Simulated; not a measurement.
# Ta4Se8Ga, a composed functional: a self-consistent calculation at fixed positions

Program: an electronic-structure code (development build), plane waves with its own PAW datasets. The cell is a slab in vacuum. It was generated, and needn't be a real material.

## Input

Lengths are in Å, energies in eV and positions fractional. Keys for the starting density, mixing and convergence are left out.

```yaml
crystal:
  lattice:
    - [7.318793, 0.0, 0.0]
    - [3.63644, 6.28927, 0.0]
    - [0.0, 0.0, 16.900721]
  atoms:
    - { symbol: Ta, position: [0.771884, 0.778846, 0.172103] }
    - { symbol: Ta, position: [0.636466, 0.638122, 0.039068] }
    - { symbol: Ta, position: [0.771818, 0.367284, 0.173438] }
    - { symbol: Ta, position: [0.356864, 0.782689, 0.171207] }
    - { symbol: Se, position: [0.13087, 0.122156, 0.260346] }
    - { symbol: Se, position: [0.972066, 0.970367, 0.106746] }
    - { symbol: Se, position: [0.134549, 0.671042, 0.265119] }
    - { symbol: Se, position: [0.661961, 0.123008, 0.266666] }
    - { symbol: Se, position: [0.452704, 0.451833, 0.092892] }
    - { symbol: Se, position: [0.628927, 0.655024, 0.282439] }
    - { symbol: Se, position: [0.448704, 0.009427, 0.09301] }
    - { symbol: Se, position: [0.006336, 0.443829, 0.096389] }
    - { symbol: Ga, position: [0.313672, 0.310961, 0.312065] }
kpoints:
  mp_grid: { grid: [3, 3, 1], shift: [0.0, 0.0, 0.0] }
magnetization:
  spin_polarized: false
scf:
  occupations: { method: gaussian, width: 0.0508 }
  lower_state_search: "off"
hamiltonian:
  pseudopotentials: { kind: paw }
  xc:
    exchange: { pbe: { weight: 1.0, kappa: 0.89, mu: 0.1737 } }
    correlation: pbe
basis:
  ecutwfc: 420
```

## Result

- Free energy: -86807.0580 eV per cell, -6677.4660 eV per atom (its zero depends on the PAW datasets)
- Energy extrapolated to zero smearing: -86807.0503 eV per cell
- Valence electrons: 193
- k-points at the start of the run: 5
- Spin: not polarised

Electrons near each atom are the smooth valence density's integral over a sphere (radii in Å: Ta 1.40, Se 1.40, Ga 1.40). The spheres may overlap, only waves up to 11 Å⁻¹ are summed, and the values aren't ionic charges.

| Atom | Electrons |
|---|---|
| Ta 1 | 11.34 |
| Ta 2 | 11.40 |
| Ta 3 | 11.35 |
| Ta 4 | 11.42 |
| Se 5 | 15.06 |
| Se 6 | 15.09 |
| Se 7 | 15.06 |
| Se 8 | 15.08 |
| Se 9 | 15.27 |
| Se 10 | 15.20 |
| Se 11 | 15.31 |
| Se 12 | 15.29 |
| Ga 13 | 12.00 |

Long-wave Fourier components of the smooth valence density, as its integral over the cell times exp(-iG·r), in electrons:

| h k l | d, Å | Re | Im |
|---|---|---|---|
| 0 0 1 | 16.901 | 69.5 | -147 |
| 0 0 2 | 8.450 | -56.1 | -69.1 |
| 1 0 0 | 6.336 | -12.2 | 4.95 |
| 1 1 0 | 6.316 | -3.68 | -11.5 |
| 0 1 0 | 6.289 | -7.28 | 7.75 |
| 1 0 1 | 5.933 | -4.39 | 15.3 |
| 1 0 -1 | 5.933 | -6.59 | 4.91 |
| 1 1 1 | 5.916 | -3.69 | -13.6 |
| 1 1 -1 | 5.916 | 4.86 | -14.8 |
| 0 1 1 | 5.894 | -1.48 | 11.0 |
| 0 1 -1 | 5.894 | -9.21 | 8.70 |
| 0 0 3 | 5.634 | -8.24 | -1.39 |
| 1 0 2 | 5.069 | 6.10 | 2.53 |
| 1 0 -2 | 5.069 | -17.1 | 4.68 |

This state isn't known to be the ground state.
